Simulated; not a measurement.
# Cs2InRhCl6, PBE: a self-consistent calculation at fixed positions

Program: an electronic-structure code (development build), plane waves with its own PAW datasets. The cell is a known structure type with other elements put in, then strained and with its atoms displaced. It was generated, and needn't be a real material.

## Input

Lengths are in Å, energies in eV and positions fractional. Keys for the starting density, mixing and convergence are left out.

```yaml
crystal:
  lattice:
    - [0.060793, 5.141604, 5.194846]
    - [5.352729, 0.059059, 5.19658]
    - [5.381351, 5.171961, 0.030436]
  atoms:
    - { symbol: Cs, position: [0.228137, 0.275975, 0.237714] }
    - { symbol: Cs, position: [0.760866, 0.691172, 0.757453] }
    - { symbol: In, position: [0.050439, 0.005305, 0.955225] }
    - { symbol: Rh, position: [0.477203, 0.513774, 0.508284] }
    - { symbol: Cl, position: [0.76188, 0.241335, 0.239256] }
    - { symbol: Cl, position: [0.179324, 0.771434, 0.30927] }
    - { symbol: Cl, position: [0.272057, 0.75849, 0.740893] }
    - { symbol: Cl, position: [0.725708, 0.278019, 0.716801] }
    - { symbol: Cl, position: [0.293158, 0.180938, 0.760852] }
    - { symbol: Cl, position: [0.823757, 0.722967, 0.20031] }
kpoints:
  mp_grid: { grid: [3, 3, 3], shift: [0.5, 0.5, 0.0] }
magnetization:
  spin_polarized: false
scf:
  occupations: { method: fermi_dirac }
  lower_state_search: "off"
hamiltonian:
  pseudopotentials: { kind: paw }
  xc: pbe
basis:
  ecutwfc: 420
```

## Result

- Free energy: -29829.7447 eV per cell, -2982.9745 eV per atom (its zero depends on the PAW datasets)
- Energy extrapolated to zero smearing: -29829.6884 eV per cell
- Valence electrons: 90
- k-points at the start of the run: 14
- Spin: not polarised

Electrons near each atom are the smooth valence density's integral over a sphere (radii in Å: Cs 1.40, In 1.40, Rh 1.40, Cl 1.28). The spheres may overlap, only waves up to 11 Å⁻¹ are summed, and the values aren't ionic charges.

| Atom | Electrons |
|---|---|
| Cs 1 | 6.69 |
| Cs 2 | 6.70 |
| In 3 | 11.53 |
| Rh 4 | 15.89 |
| Cl 5 | 6.17 |
| Cl 6 | 6.23 |
| Cl 7 | 6.26 |
| Cl 8 | 6.25 |
| Cl 9 | 6.34 |
| Cl 10 | 6.19 |

Long-wave Fourier components of the smooth valence density, as its integral over the cell times exp(-iG·r), in electrons:

| h k l | d, Å | Re | Im |
|---|---|---|---|
| 1 1 1 | 6.076 | -2.69 | -0.68 |
| 0 0 1 | 6.029 | -4.72 | 4.22 |
| 0 1 0 | 5.985 | -5.53 | 1.12 |
| 1 0 0 | 5.984 | -0.71 | -5.17 |
| 0 1 1 | 5.336 | 22.2 | 0.52 |
| 1 1 0 | 5.180 | 23.5 | -3.22 |
| 1 0 1 | 5.127 | 23.9 | -5.21 |
| 1 1 2 | 3.729 | 20.8 | 4.29 |
| 1 2 1 | 3.728 | 20.4 | -3.47 |
| 1 0 -1 | 3.706 | 18.8 | 6.26 |
| 1 -1 0 | 3.666 | 18.2 | -8.62 |
| 2 1 1 | 3.654 | 20.3 | -1.67 |
| 0 1 -1 | 3.634 | 20.3 | -3.83 |
| 1 2 2 | 3.219 | -9.62 | 2.83 |

This state isn't known to be the ground state.
